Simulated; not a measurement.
# Li3YBi2, r2SCAN: a self-consistent calculation at fixed positions

Program: an electronic-structure code (development build), plane waves with its own PAW datasets. The cell is a known structure type with other elements put in, then strained and with its atoms displaced. It was generated, and needn't be a real material.

## Input

Lengths are in Å, energies in eV and positions fractional. Keys for the starting density, mixing and convergence are left out.

```yaml
crystal:
  lattice:
    - [2.211649, 3.904035, 0.032191]
    - [-2.496658, 4.068585, -0.012065]
    - [0.070727, 0.01857, 7.170445]
  atoms:
    - { symbol: Li, position: [0.335592, 0.371097, 0.651937] }
    - { symbol: Li, position: [0.727749, 0.57828, 0.33915] }
    - { symbol: Li, position: [0.060072, 0.963194, 0.472497] }
    - { symbol: "Y", position: [0.950472, 0.090661, 0.002887] }
    - { symbol: Bi, position: [0.358647, 0.341856, 0.250422] }
    - { symbol: Bi, position: [0.652111, 0.699964, 0.776866] }
kpoints:
  mp_grid: { grid: [5, 4, 3], shift: [0.0, 0.5, 0.0] }
magnetization:
  spin_polarized: false
scf:
  occupations: { method: cold, width: 0.2824 }
  lower_state_search: "off"
hamiltonian:
  pseudopotentials: { kind: paw }
  xc: r2scan
basis:
  ecutwfc: 500
```

## Result

- Free energy: -29301.4345 eV per cell, -4883.5724 eV per atom (its zero depends on the PAW datasets)
- Energy extrapolated to zero smearing: -29301.4345 eV per cell
- Valence electrons: 50
- k-points at the start of the run: 30
- Spin: not polarised

Electrons near each atom are the smooth valence density's integral over a sphere (radii in Å: Li 1.40, Y 1.40, Bi 1.40). The spheres may overlap, only waves up to 11 Å⁻¹ are summed, and the values aren't ionic charges.

| Atom | Electrons |
|---|---|
| Li 1 | 2.72 |
| Li 2 | 2.90 |
| Li 3 | 2.51 |
| Y 4 | 8.81 |
| Bi 5 | 13.16 |
| Bi 6 | 13.08 |

Long-wave Fourier components of the smooth valence density, as its integral over the cell times exp(-iG·r), in electrons:

| h k l | d, Å | Re | Im |
|---|---|---|---|
| 0 0 1 | 7.169 | 5.98 | -0.88 |
| 0 1 0 | 4.177 | -4.54 | -2.68 |
| 1 1 0 | 3.979 | -1.96 | -0.44 |
| 1 0 0 | 3.926 | -5.35 | 1.98 |
| 0 1 -1 | 3.632 | 19.7 | -4.24 |
| 0 1 1 | 3.587 | -10.2 | 0.26 |
| 0 0 2 | 3.585 | -11.9 | 3.58 |
| 1 1 1 | 3.488 | 16.6 | -5.60 |
| 1 0 1 | 3.472 | -7.76 | 3.37 |
| 1 1 -1 | 3.470 | -9.12 | 0.27 |
| 1 0 -1 | 3.416 | 15.1 | 4.21 |
| 0 1 -2 | 2.740 | 16.9 | -1.88 |
| 0 1 2 | 2.702 | 7.96 | -3.00 |
| 1 0 2 | 2.673 | 9.72 | 0.29 |

This state isn't known to be the ground state.
